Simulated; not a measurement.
# Sb, r2SCAN: a self-consistent calculation at fixed positions

Program: an electronic-structure code (development build), plane waves with its own PAW datasets. The system is an isolated atom, molecule or cluster in a periodic box.

## Input

Lengths are in Å, energies in eV and positions fractional. Keys for the starting density, mixing and convergence are left out.

```yaml
crystal:
  lattice:
    - [8.610611, 0.0, 0.0]
    - [0.0, 8.189766, 0.0]
    - [0.0, 0.0, 8.165739]
  atoms:
    - { symbol: Sb, position: [0.5, 0.5, 0.5], spin: 3.0 }
kpoints:
  mp_grid: { grid: [1, 1, 1], shift: [0.0, 0.0, 0.0] }
magnetization:
  spin_polarized: true
scf:
  occupations: { method: fermi_dirac }
hamiltonian:
  pseudopotentials: { kind: paw }
  xc: r2scan
basis:
  ecutwfc: 500
```

## Result

- Free energy: -6496.5634 eV per cell, -6496.5634 eV per atom (its zero depends on the PAW datasets)
- Energy extrapolated to zero smearing: -6496.5634 eV per cell
- Valence electrons: 15
- k-points at the start of the run: 1
- Spin: collinear
- Total spin moment of the cell: about 3.0 μB

Electrons near each atom are the smooth valence density's integral over a sphere (radii in Å: Sb 1.40). The spheres may overlap, only waves up to 11 Å⁻¹ are summed, and the values aren't ionic charges. The spin moments are the program's own, from other spheres that don't overlap.

| Atom | Electrons | Spin moment, μB |
|---|---|---|
| Sb 1 | 12.83 | 2.99 |

Long-wave Fourier components of the smooth valence density, as its integral over the cell times exp(-iG·r), in electrons:

| h k l | d, Å | Re | Im |
|---|---|---|---|
| 1 0 0 | 8.611 | -13.8 | 0.00 |
| 0 1 0 | 8.190 | -13.7 | 0.00 |
| 0 0 1 | 8.166 | -13.7 | 0.00 |
| 1 1 0 | 5.934 | 12.7 | 0.00 |
| 1 -1 0 | 5.934 | 12.7 | 0.00 |
| 1 0 1 | 5.925 | 12.7 | 0.00 |
| 1 0 -1 | 5.925 | 12.7 | 0.00 |
| 0 1 1 | 5.782 | 12.6 | 0.00 |
| 0 1 -1 | 5.782 | 12.6 | 0.00 |
| 1 1 1 | 4.801 | -11.8 | 0.00 |
| 1 1 -1 | 4.801 | -11.8 | 0.00 |
| 1 -1 1 | 4.801 | -11.8 | 0.00 |
| 1 -1 -1 | 4.801 | -11.8 | 0.00 |
| 2 0 0 | 4.305 | 11.2 | 0.00 |

This state isn't known to be the ground state.
